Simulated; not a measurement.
# Cu2Al2O4, r2SCAN: a self-consistent calculation at fixed positions

Program: an electronic-structure code (development build), plane waves with its own PAW datasets. The cell is strained, with displaced atoms. It was generated, and needn't be a real material.

## Input

Lengths are in Å, energies in eV and positions fractional. Keys for the starting density, mixing and convergence are left out.

```yaml
crystal:
  lattice:
    - [1.453183, 2.489536, 0.02958]
    - [-1.301658, 2.402053, 0.042547]
    - [-0.051238, 0.164545, 11.438712]
  atoms:
    - { symbol: Cu, position: [0.33316, 0.351013, 0.248598] }
    - { symbol: Cu, position: [0.674241, 0.601132, 0.74974] }
    - { symbol: Al, position: [0.08122, 0.02009, 0.987093] }
    - { symbol: Al, position: [0.057628, 0.890891, 0.494313] }
    - { symbol: O, position: [0.255304, 0.418657, 0.090207] }
    - { symbol: O, position: [0.619002, 0.688478, 0.586845] }
    - { symbol: O, position: [0.259496, 0.305326, 0.417017] }
    - { symbol: O, position: [0.602669, 0.732006, 0.920099] }
kpoints:
  mp_grid: { grid: [7, 8, 2], shift: [0.5, 0.0, 0.0] }
magnetization:
  spin_polarized: true
scf:
  occupations: { method: fermi_dirac }
hamiltonian:
  pseudopotentials: { kind: paw }
  xc: r2scan
basis:
  ecutwfc: 500
```

## Result

- Free energy: -16622.2452 eV per cell, -2077.7806 eV per atom (its zero depends on the PAW datasets)
- Energy extrapolated to zero smearing: -16622.2449 eV per cell
- Valence electrons: 68
- k-points at the start of the run: 58
- Spin: collinear, with every site's spin moment under 0.01 μB

Electrons near each atom are the smooth valence density's integral over a sphere (radii in Å: Cu 1.40, Al 1.40, O 0.95). The spheres may overlap, only waves up to 11 Å⁻¹ are summed, and the values aren't ionic charges.

| Atom | Electrons |
|---|---|
| Cu 1 | 18.92 |
| Cu 2 | 18.78 |
| Al 3 | 5.24 |
| Al 4 | 4.80 |
| O 5 | 5.89 |
| O 6 | 5.90 |
| O 7 | 6.00 |
| O 8 | 6.05 |

Long-wave Fourier components of the smooth valence density, as the integral over the cell of the density times exp(-iG·r), in electrons:

| h k l | d, Å | Re | Im |
|---|---|---|---|
| 0 0 1 | 11.435 | 0.12 | -0.13 |
| 0 0 2 | 5.717 | -20.5 | -0.55 |
| 0 0 3 | 3.812 | -0.39 | 0.09 |
| 0 0 4 | 2.859 | 20.0 | 1.56 |
| 1 0 0 | 2.464 | -18.8 | -2.73 |
| 1 1 0 | 2.441 | -15.9 | -3.05 |
| 1 0 1 | 2.411 | -29.5 | -2.50 |
| 1 0 -1 | 2.406 | 28.8 | 2.07 |
| 1 1 1 | 2.402 | 31.6 | 5.89 |
| 1 1 -1 | 2.373 | -29.4 | -2.51 |
| 0 1 0 | 2.335 | -24.0 | -0.75 |
| 0 1 1 | 2.298 | -24.5 | 0.47 |
| 0 0 5 | 2.287 | 0.49 | 0.64 |
| 0 1 -1 | 2.277 | 22.8 | 2.91 |

This state isn't known to be the ground state.
